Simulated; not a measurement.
# ReN2F6, PBE with spin-orbit coupling: a self-consistent calculation at fixed positions

Program: an electronic-structure code (development build), plane waves with its own PAW datasets. The cell is strained, with displaced atoms. It was generated, and needn't be a real material.

## Input

Lengths are in Å, energies in eV and positions fractional. Keys for the starting density, mixing and convergence are left out.

```yaml
crystal:
  lattice:
    - [3.062446, 5.22115, 0.075489]
    - [-2.84691, 5.096711, 0.111333]
    - [-0.027888, 0.083922, 4.644757]
  atoms:
    - { symbol: Re, position: [0.982439, 0.008038, 0.990342] }
    - { symbol: "N", position: [0.675795, 0.659608, 0.690619] }
    - { symbol: "N", position: [0.327496, 0.337649, 0.298309] }
    - { symbol: F, position: [0.325654, 0.839684, 0.238447] }
    - { symbol: F, position: [0.838489, 0.315924, 0.25524] }
    - { symbol: F, position: [0.812558, 0.845315, 0.226654] }
    - { symbol: F, position: [0.181272, 0.134209, 0.751862] }
    - { symbol: F, position: [0.159012, 0.691991, 0.782673] }
    - { symbol: F, position: [0.680564, 0.137832, 0.745062] }
kpoints:
  mp_grid: { grid: [4, 4, 4], shift: [0.5, 0.5, 0.5] }
magnetization:
  noncollinear: true
  spin_orbit: true
scf:
  occupations: { method: fermi_dirac }
hamiltonian:
  pseudopotentials: { kind: paw_fr }
  xc: pbe
basis:
  ecutwfc: 420
```

## Result

- Free energy: -16494.4086 eV per cell, -1832.7121 eV per atom (its zero depends on the PAW datasets)
- Energy extrapolated to zero smearing: -16494.0361 eV per cell
- Valence electrons: 67
- k-points at the start of the run: 32
- Spin: spinor wavefunctions, with every site's spin moment under 0.01 μB

Electrons near each atom are the smooth valence density's integral over a sphere (radii in Å: Re 1.40, N 1.02, F 0.96). The spheres may overlap, only waves up to 11 Å⁻¹ are summed, and the values aren't ionic charges.

| Atom | Electrons |
|---|---|
| Re 1 | 13.64 |
| N 2 | 3.95 |
| N 3 | 3.95 |
| F 4 | 6.55 |
| F 5 | 6.60 |
| F 6 | 6.59 |
| F 7 | 6.59 |
| F 8 | 6.65 |
| F 9 | 6.61 |

Long-wave Fourier components of the smooth valence density, as its integral over the cell times exp(-iG·r), in electrons:

| h k l | d, Å | Re | Im |
|---|---|---|---|
| 1 0 0 | 5.220 | 13.9 | 1.53 |
| 1 1 0 | 5.153 | 14.4 | 0.29 |
| 0 1 0 | 5.033 | 17.5 | 0.58 |
| 0 0 1 | 4.642 | 10.5 | 0.45 |
| 1 1 1 | 3.514 | 6.54 | 2.91 |
| 1 0 1 | 3.481 | 14.7 | 0.90 |
| 0 1 1 | 3.463 | 12.7 | 3.91 |
| 1 0 -1 | 3.457 | 6.72 | -1.27 |
| 1 1 -1 | 3.388 | 14.0 | 1.00 |
| 0 1 -1 | 3.364 | 7.90 | -0.32 |
| 2 1 0 | 3.026 | 3.18 | -0.28 |
| 1 -1 0 | 2.953 | 3.01 | 1.27 |
| 1 2 0 | 2.916 | 3.39 | 0.28 |
| 2 0 0 | 2.610 | -13.5 | 1.49 |

A later search on this cell and these settings reached a state 524 meV per atom lower, so the state above isn't the ground state.
